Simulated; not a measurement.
# F6KYCs2, PBE: a self-consistent calculation at fixed positions

Program: an electronic-structure code (development build), plane waves with its own PAW datasets. The cell is disordered. It was generated, and needn't be a real material.

## Input

Lengths are in Å, energies in eV and positions fractional. Keys for the starting density, mixing and convergence are left out.

```yaml
crystal:
  lattice:
    - [5.731263, 0.299214, -0.4811]
    - [1.172619, 5.838861, 1.454677]
    - [-0.146454, 0.07047, 6.910346]
  atoms:
    - { symbol: F, position: [0.799027, 0.060808, 0.188958] }
    - { symbol: F, position: [0.33929, 0.792033, 0.622155] }
    - { symbol: F, position: [0.858578, 0.683751, 0.375322] }
    - { symbol: F, position: [0.019396, 0.108416, 0.485495] }
    - { symbol: F, position: [0.207601, 0.432302, 0.149943] }
    - { symbol: F, position: [0.159976, 0.611514, 0.457049] }
    - { symbol: K, position: [0.980979, 0.659906, 0.768741] }
    - { symbol: "Y", position: [0.56153, 0.443754, 0.967163] }
    - { symbol: Cs, position: [0.262402, 0.979901, 0.076094] }
    - { symbol: Cs, position: [0.521514, 0.203587, 0.526755] }
kpoints:
  mp_grid: { grid: [3, 3, 3], shift: [0.5, 0.0, 0.0] }
magnetization:
  spin_polarized: false
scf:
  occupations: { method: fermi_dirac }
  lower_state_search: "off"
hamiltonian:
  pseudopotentials: { kind: paw }
  xc: pbe
basis:
  ecutwfc: 420
```

## Result

- Free energy: -21577.1988 eV per cell, -2157.7199 eV per atom (its zero depends on the PAW datasets)
- Energy extrapolated to zero smearing: -21577.0855 eV per cell
- Valence electrons: 80
- k-points at the start of the run: 14
- Spin: not polarised

Electrons near each atom are the smooth valence density's integral over a sphere (radii in Å: F 0.96, K 1.40, Y 1.40, Cs 1.40). The spheres may overlap, only waves up to 11 Å⁻¹ are summed, and the values aren't ionic charges.

| Atom | Electrons |
|---|---|
| F 1 | 6.60 |
| F 2 | 6.59 |
| F 3 | 6.55 |
| F 4 | 6.62 |
| F 5 | 6.63 |
| F 6 | 6.58 |
| K 7 | 7.87 |
| Y 8 | 8.65 |
| Cs 9 | 6.68 |
| Cs 10 | 6.70 |

Long-wave Fourier components of the smooth valence density, as its integral over the cell times exp(-iG·r), in electrons:

| h k l | d, Å | Re | Im |
|---|---|---|---|
| 0 0 1 | 6.612 | -7.89 | -7.00 |
| 0 1 0 | 5.752 | -4.11 | 5.23 |
| 1 0 0 | 5.540 | 7.55 | -8.42 |
| 0 1 1 | 5.083 | -13.0 | -11.3 |
| 1 0 -1 | 4.644 | -12.2 | 7.89 |
| 1 1 0 | 4.620 | 6.09 | 13.4 |
| 1 1 1 | 3.940 | 8.22 | 0.64 |
| 1 0 1 | 3.936 | -6.37 | -2.78 |
| 0 1 -1 | 3.849 | 2.76 | -3.91 |
| 1 1 -1 | 3.650 | -4.55 | -5.30 |
| 1 -1 -1 | 3.577 | -3.04 | 5.22 |
| 1 -1 0 | 3.563 | -3.40 | -3.46 |
| 0 0 2 | 3.306 | 10.5 | -6.33 |
| 0 1 2 | 3.281 | -6.25 | -17.3 |

This state isn't known to be the ground state.
